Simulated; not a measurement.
# K2MnCl6, revPBE: a self-consistent calculation at fixed positions

Program: an electronic-structure code (development build), plane waves with its own PAW datasets. The cell is a known structure type with other elements put in, at an estimated volume. It was generated, and needn't be a real material.

## Input

Lengths are in Å, energies in eV and positions fractional. Keys for the starting density, mixing and convergence are left out.

```yaml
crystal:
  lattice:
    - [0.0, 4.12623931, 4.12623931]
    - [4.12623931, 0.0, 4.12623931]
    - [4.12623931, 4.12623931, 0.0]
  atoms:
    - { symbol: K, position: [0.25, 0.25, 0.25] }
    - { symbol: K, position: [0.75, 0.75, 0.75] }
    - { symbol: Mn, position: [0.0, 0.0, 0.0], spin: 4.5 }
    - { symbol: Cl, position: [0.7621, 0.2379, 0.2379] }
    - { symbol: Cl, position: [0.2379, 0.7621, 0.2379] }
    - { symbol: Cl, position: [0.2379, 0.7621, 0.7621] }
    - { symbol: Cl, position: [0.7621, 0.2379, 0.7621] }
    - { symbol: Cl, position: [0.2379, 0.2379, 0.7621] }
    - { symbol: Cl, position: [0.7621, 0.7621, 0.2379] }
kpoints:
  mp_grid: { grid: [4, 4, 4], shift: [0.0, 0.0, 0.0] }
magnetization:
  spin_polarized: true
scf:
  occupations: { method: gaussian, width: 0.2748 }
hamiltonian:
  pseudopotentials: { kind: paw }
  xc: revpbe
basis:
  ecutwfc: 420
```

## Result

- Free energy: -13479.0051 eV per cell, -1497.6672 eV per atom (its zero depends on the PAW datasets)
- Energy extrapolated to zero smearing: -13479.0024 eV per cell
- Valence electrons: 75
- k-points at the start of the run: 8
- Spin: collinear
- Total spin moment of the cell: about 3.0 μB

Electrons near each atom are the smooth valence density's integral over a sphere (radii in Å: K 1.40, Mn 1.40, Cl 1.28). The spheres may overlap, only waves up to 11 Å⁻¹ are summed, and the values aren't ionic charges. The spin moments are the program's own, from other spheres that don't overlap.

| Atom | Electrons | Spin moment, μB |
|---|---|---|
| K 1 | 8.02 | 0.01 |
| K 2 | 8.02 | 0.01 |
| Mn 3 | 17.57 | 2.11 |
| Cl 4 | 6.62 | 0.05 |
| Cl 5 | 6.62 | 0.05 |
| Cl 6 | 6.62 | 0.05 |
| Cl 7 | 6.62 | 0.05 |
| Cl 8 | 6.62 | 0.05 |
| Cl 9 | 6.62 | 0.05 |

Long-wave Fourier components of the smooth valence density, as its integral over the cell times exp(-iG·r), in electrons:

| h k l | d, Å | Re | Im |
|---|---|---|---|
| 0 0 1 | 4.765 | 15.1 | 0.00 |
| 0 1 0 | 4.765 | 15.1 | 0.00 |
| 1 0 0 | 4.765 | 15.1 | 0.00 |
| 1 1 1 | 4.765 | 15.1 | 0.00 |
| 0 1 1 | 4.126 | 9.09 | 0.00 |
| 1 0 1 | 4.126 | 9.09 | 0.00 |
| 1 1 0 | 4.126 | 9.09 | 0.00 |
| 0 1 -1 | 2.918 | 13.3 | 0.00 |
| 1 0 -1 | 2.918 | 13.3 | 0.00 |
| 1 1 2 | 2.918 | 13.3 | 0.00 |
| 1 2 1 | 2.918 | 13.3 | 0.00 |
| 1 -1 0 | 2.918 | 13.3 | 0.00 |
| 2 1 1 | 2.918 | 13.3 | 0.00 |
| 0 1 2 | 2.488 | 8.76 | 0.00 |

This state isn't known to be the ground state.
